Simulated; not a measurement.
# Al2Te4Cu, PBE: a self-consistent calculation at fixed positions

Program: an electronic-structure code (development build), plane waves with its own PAW datasets. The cell is a known structure type with other elements put in, at an estimated volume. It was generated, and needn't be a real material.

## Input

Lengths are in Å, energies in eV and positions fractional. Keys for the starting density, mixing and convergence are left out.

```yaml
crystal:
  lattice:
    - [0.0, 5.93743, 0.0]
    - [5.93743, 0.0, 0.0]
    - [2.968715, 2.968715, -5.987864]
  atoms:
    - { symbol: Al, position: [0.75, 0.25, 0.5] }
    - { symbol: Te, position: [0.375, 0.375, 0.75] }
    - { symbol: Te, position: [0.625, 0.125, 0.25] }
    - { symbol: Te, position: [0.875, 0.875, 0.75] }
    - { symbol: Te, position: [0.125, 0.625, 0.25] }
    - { symbol: Cu, position: [0.0, 0.0, 0.0] }
    - { symbol: Al, position: [0.5, 0.5, 0.0] }
kpoints:
  mp_grid: { grid: [4, 4, 3], shift: [0.5, 0.5, 0.0] }
magnetization:
  spin_polarized: false
scf:
  occupations: { method: methfessel_paxton, width: 0.0111 }
  lower_state_search: "off"
hamiltonian:
  pseudopotentials: { kind: paw }
  xc: pbe
basis:
  ecutwfc: 420
```

## Result

- Free energy: -35621.8734 eV per cell, -5088.8391 eV per atom (its zero depends on the PAW datasets)
- Energy extrapolated to zero smearing: -35621.8733 eV per cell
- Valence electrons: 89
- k-points at the start of the run: 24
- Spin: not polarised

Electrons near each atom are the smooth valence density's integral over a sphere (radii in Å: Al 1.40, Te 1.40, Cu 1.40). The spheres may overlap, only waves up to 11 Å⁻¹ are summed, and the values aren't ionic charges.

| Atom | Electrons |
|---|---|
| Al 1 | 2.23 |
| Te 2 | 14.21 |
| Te 3 | 14.22 |
| Te 4 | 14.22 |
| Te 5 | 14.21 |
| Cu 6 | 18.54 |
| Al 7 | 2.21 |

Long-wave Fourier components of the smooth valence density, as its integral over the cell times exp(-iG·r), in electrons:

| h k l | d, Å | Re | Im |
|---|---|---|---|
| 0 0 1 | 5.988 | 17.6 | 0.00 |
| 0 1 0 | 5.319 | 15.6 | -1.66 |
| 0 1 1 | 5.319 | 15.6 | 1.66 |
| 1 0 0 | 5.319 | 15.6 | 1.66 |
| 1 0 1 | 5.319 | 15.6 | -1.66 |
| 1 1 1 | 4.198 | 16.3 | 0.00 |
| 1 -1 0 | 4.198 | 16.3 | 0.00 |
| 1 1 0 | 3.438 | 16.9 | 41.9 |
| 1 1 2 | 3.438 | 16.9 | -41.9 |
| 1 -1 1 | 3.438 | 16.9 | 41.9 |
| 1 -1 -1 | 3.438 | 16.9 | -41.9 |
| 0 1 2 | 3.313 | 14.5 | -0.57 |
| 0 1 -1 | 3.313 | 14.5 | 0.57 |
| 1 0 2 | 3.313 | 14.5 | 0.57 |

This state isn't known to be the ground state.
